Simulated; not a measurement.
# MoKRb2F6, r2SCAN: a self-consistent calculation at fixed positions

Program: an electronic-structure code (development build), plane waves with its own PAW datasets. The cell is strained, with displaced atoms. It was generated, and needn't be a real material.

## Input

Lengths are in Å, energies in eV and positions fractional. Keys for the starting density, mixing and convergence are left out.

```yaml
crystal:
  lattice:
    - [-0.014492, 4.411121, 4.54563]
    - [4.35183, 0.03226, 4.498878]
    - [4.384262, 4.396802, -0.000173]
  atoms:
    - { symbol: Mo, position: [0.986496, 0.020784, 0.978948] }
    - { symbol: K, position: [0.532215, 0.507192, 0.499127] }
    - { symbol: Rb, position: [0.233289, 0.247839, 0.259551] }
    - { symbol: Rb, position: [0.744206, 0.76499, 0.737756] }
    - { symbol: F, position: [0.786332, 0.227532, 0.187725] }
    - { symbol: F, position: [0.220792, 0.765585, 0.225454] }
    - { symbol: F, position: [0.18854, 0.787269, 0.800137] }
    - { symbol: F, position: [0.786342, 0.212202, 0.785847] }
    - { symbol: F, position: [0.208958, 0.260801, 0.756505] }
    - { symbol: F, position: [0.781676, 0.752971, 0.24217] }
kpoints:
  mp_grid: { grid: [4, 4, 4], shift: [0.0, 0.5, 0.0] }
magnetization:
  spin_polarized: false
scf:
  occupations: { method: fermi_dirac }
  lower_state_search: "off"
hamiltonian:
  pseudopotentials: { kind: paw }
  xc: r2scan
basis:
  ecutwfc: 500
```

## Result

- Free energy: -17931.9038 eV per cell, -1793.1904 eV per atom (its zero depends on the PAW datasets)
- Energy extrapolated to zero smearing: -17931.7674 eV per cell
- Valence electrons: 83
- k-points at the start of the run: 32
- Spin: not polarised

Electrons near each atom are the smooth valence density's integral over a sphere (radii in Å: Mo 1.40, K 1.40, Rb 1.40, F 0.96). The spheres may overlap, only waves up to 11 Å⁻¹ are summed, and the values aren't ionic charges.

| Atom | Electrons |
|---|---|
| Mo 1 | 14.15 |
| K 2 | 7.98 |
| Rb 3 | 7.45 |
| Rb 4 | 7.45 |
| F 5 | 6.85 |
| F 6 | 6.74 |
| F 7 | 6.85 |
| F 8 | 6.93 |
| F 9 | 6.74 |
| F 10 | 6.75 |

Long-wave Fourier components of the smooth valence density, as its integral over the cell times exp(-iG·r), in electrons:

| h k l | d, Å | Re | Im |
|---|---|---|---|
| 1 0 0 | 5.140 | 14.1 | 2.58 |
| 0 0 1 | 5.119 | 10.5 | 1.37 |
| 1 1 1 | 5.119 | 11.9 | 2.72 |
| 0 1 0 | 5.069 | 8.75 | -0.97 |
| 1 1 0 | 4.522 | 17.4 | -1.28 |
| 1 0 1 | 4.388 | 18.0 | 2.53 |
| 0 1 1 | 4.375 | 19.5 | 0.17 |
| 2 1 1 | 3.166 | 11.8 | 1.64 |
| 1 0 -1 | 3.161 | 13.5 | -1.43 |
| 0 1 -1 | 3.133 | 11.0 | -4.29 |
| 1 2 1 | 3.128 | 11.6 | -0.58 |
| 1 1 2 | 3.105 | 13.2 | 0.05 |
| 1 -1 0 | 3.092 | 12.2 | 2.35 |
| 2 1 0 | 2.726 | 4.19 | 2.63 |

This state isn't known to be the ground state.
